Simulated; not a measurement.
# Tb2Ge2Se8Cd2, PBE: a self-consistent calculation at fixed positions

Program: an electronic-structure code (development build), plane waves with its own PAW datasets. The cell is a known structure type with other elements put in, then strained and with its atoms displaced. It was generated, and needn't be a real material.

## Input

Lengths are in Å, energies in eV and positions fractional. Keys for the starting density, mixing and convergence are left out.

```yaml
crystal:
  lattice:
    - [-11.010961, 0.029608, -0.024408]
    - [0.022207, -5.209373, 3.243712]
    - [-0.007057, 5.313717, 3.409867]
  atoms:
    - { symbol: Tb, position: [0.496994, 0.646012, 0.639587] }
    - { symbol: Tb, position: [0.99902, 0.64231, 0.637511] }
    - { symbol: Ge, position: [0.248695, 0.928938, 0.378648] }
    - { symbol: Ge, position: [0.750599, 0.378323, 0.93839] }
    - { symbol: Se, position: [0.252845, 0.328794, 0.465029] }
    - { symbol: Se, position: [0.748432, 0.4599, 0.330527] }
    - { symbol: Se, position: [0.425372, 0.71665, 0.171845] }
    - { symbol: Se, position: [0.579079, 0.183074, 0.712669] }
    - { symbol: Se, position: [0.076642, 0.721428, 0.173327] }
    - { symbol: Se, position: [0.923398, 0.181037, 0.71982] }
    - { symbol: Se, position: [0.747921, 0.746256, 0.932314] }
    - { symbol: Se, position: [0.254151, 0.934683, 0.744164] }
    - { symbol: Cd, position: [0.25306, 0.369779, 0.039514] }
    - { symbol: Cd, position: [0.755936, 0.031307, 0.38052] }
kpoints:
  mp_grid: { grid: [2, 3, 3], shift: [0.0, 0.0, 0.0] }
magnetization:
  spin_polarized: false
scf:
  occupations: { method: fermi_dirac }
  lower_state_search: "off"
hamiltonian:
  pseudopotentials: { kind: paw }
  xc: pbe
basis:
  ecutwfc: 420
```

## Result

- Free energy: -88740.1477 eV per cell, -6338.5820 eV per atom (its zero depends on the PAW datasets)
- Energy extrapolated to zero smearing: -88739.2320 eV per cell
- Valence electrons: 234
- k-points at the start of the run: 10
- Spin: not polarised

Electrons near each atom are the smooth valence density's integral over a sphere (radii in Å: Tb 1.40, Ge 1.40, Se 1.40, Cd 1.40). The spheres may overlap, only waves up to 11 Å⁻¹ are summed, and the values aren't ionic charges.

| Atom | Electrons |
|---|---|
| Tb 1 | 16.76 |
| Tb 2 | 16.75 |
| Ge 3 | 13.30 |
| Ge 4 | 13.30 |
| Se 5 | 15.11 |
| Se 6 | 15.07 |
| Se 7 | 15.03 |
| Se 8 | 15.06 |
| Se 9 | 15.05 |
| Se 10 | 15.06 |
| Se 11 | 15.13 |
| Se 12 | 15.16 |
| Cd 13 | 18.73 |
| Cd 14 | 18.72 |

Long-wave Fourier components of the smooth valence density, as its integral over the cell times exp(-iG·r), in electrons:

| h k l | d, Å | Re | Im |
|---|---|---|---|
| 1 0 0 | 11.011 | -0.51 | 0.15 |
| 0 0 1 | 5.703 | -15.0 | 11.5 |
| 0 1 0 | 5.543 | -13.7 | 11.4 |
| 2 0 0 | 5.505 | -51.7 | 2.79 |
| 0 1 -1 | 5.260 | -34.5 | -0.53 |
| 1 0 -1 | 5.066 | 11.4 | 2.51 |
| 1 0 1 | 5.062 | -12.2 | 1.38 |
| 1 -1 0 | 4.965 | -10.4 | -2.56 |
| 1 1 0 | 4.938 | 12.6 | -2.94 |
| 1 -1 1 | 4.756 | 18.4 | -1.95 |
| 1 1 -1 | 4.736 | -19.5 | -0.84 |
| 2 0 -1 | 3.963 | -12.0 | -36.5 |
| 2 0 1 | 3.959 | -12.9 | 35.2 |
| 2 -1 0 | 3.920 | -14.2 | -36.6 |

This state isn't known to be the ground state.
